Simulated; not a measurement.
# Na2Au2S2, PBE: a self-consistent calculation at fixed positions

Program: an electronic-structure code (development build), plane waves with its own PAW datasets. The cell is a known structure type with other elements put in, then strained and with its atoms displaced. It was generated, and needn't be a real material.

## Input

Lengths are in Å, energies in eV and positions fractional. Keys for the starting density, mixing and convergence are left out.

```yaml
crystal:
  lattice:
    - [2.865281, 3.47232, 0.050692]
    - [2.930334, -3.524562, -0.045593]
    - [-0.005274, -0.079972, -5.825576]
  atoms:
    - { symbol: Na, position: [0.380379, 0.648065, 0.751148] }
    - { symbol: Na, position: [0.635954, 0.368138, 0.252769] }
    - { symbol: Au, position: [0.98596, 0.996123, 0.002049] }
    - { symbol: Au, position: [0.983968, 0.009513, 0.479217] }
    - { symbol: S, position: [0.786898, 0.206056, 0.747281] }
    - { symbol: S, position: [0.210141, 0.806543, 0.243947] }
kpoints:
  mp_grid: { grid: [4, 4, 3], shift: [0.0, 0.5, 0.0] }
magnetization:
  spin_polarized: false
scf:
  occupations: { method: methfessel_paxton, width: 0.115 }
  lower_state_search: "off"
hamiltonian:
  pseudopotentials: { kind: paw }
  xc: pbe
basis:
  ecutwfc: 420
```

## Result

- Free energy: -31075.9686 eV per cell, -5179.3281 eV per atom (its zero depends on the PAW datasets)
- Energy extrapolated to zero smearing: -31075.9686 eV per cell
- Valence electrons: 68
- k-points at the start of the run: 24
- Spin: not polarised

Electrons near each atom are the smooth valence density's integral over a sphere (radii in Å: Na 1.40, Au 1.40, S 1.32). The spheres may overlap, only waves up to 11 Å⁻¹ are summed, and the values aren't ionic charges.

| Atom | Electrons |
|---|---|
| Na 1 | 8.27 |
| Na 2 | 8.30 |
| Au 3 | 18.70 |
| Au 4 | 18.50 |
| S 5 | 6.16 |
| S 6 | 6.36 |

Long-wave Fourier components of the smooth valence density, as the integral over the cell of the density times exp(-iG·r), in electrons:

| h k l | d, Å | Re | Im |
|---|---|---|---|
| 0 0 1 | 5.824 | 0.14 | -2.35 |
| 0 1 0 | 4.503 | 23.2 | -0.15 |
| 1 0 0 | 4.423 | 21.4 | 3.40 |
| 0 1 1 | 3.590 | -4.30 | -0.18 |
| 1 0 -1 | 3.555 | -3.59 | 2.02 |
| 0 1 -1 | 3.535 | 4.79 | 3.04 |
| 1 -1 0 | 3.497 | 18.8 | 2.67 |
| 1 0 1 | 3.490 | 4.04 | -2.92 |
| 1 -1 -1 | 3.035 | 15.9 | 0.75 |
| 1 -1 1 | 2.962 | -15.3 | -2.75 |
| 0 0 2 | 2.912 | 4.09 | 2.71 |
| 1 1 0 | 2.897 | 40.2 | 0.27 |
| 1 1 -1 | 2.596 | -0.73 | 2.25 |
| 1 1 1 | 2.592 | 0.73 | -0.84 |

This state isn't known to be the ground state.
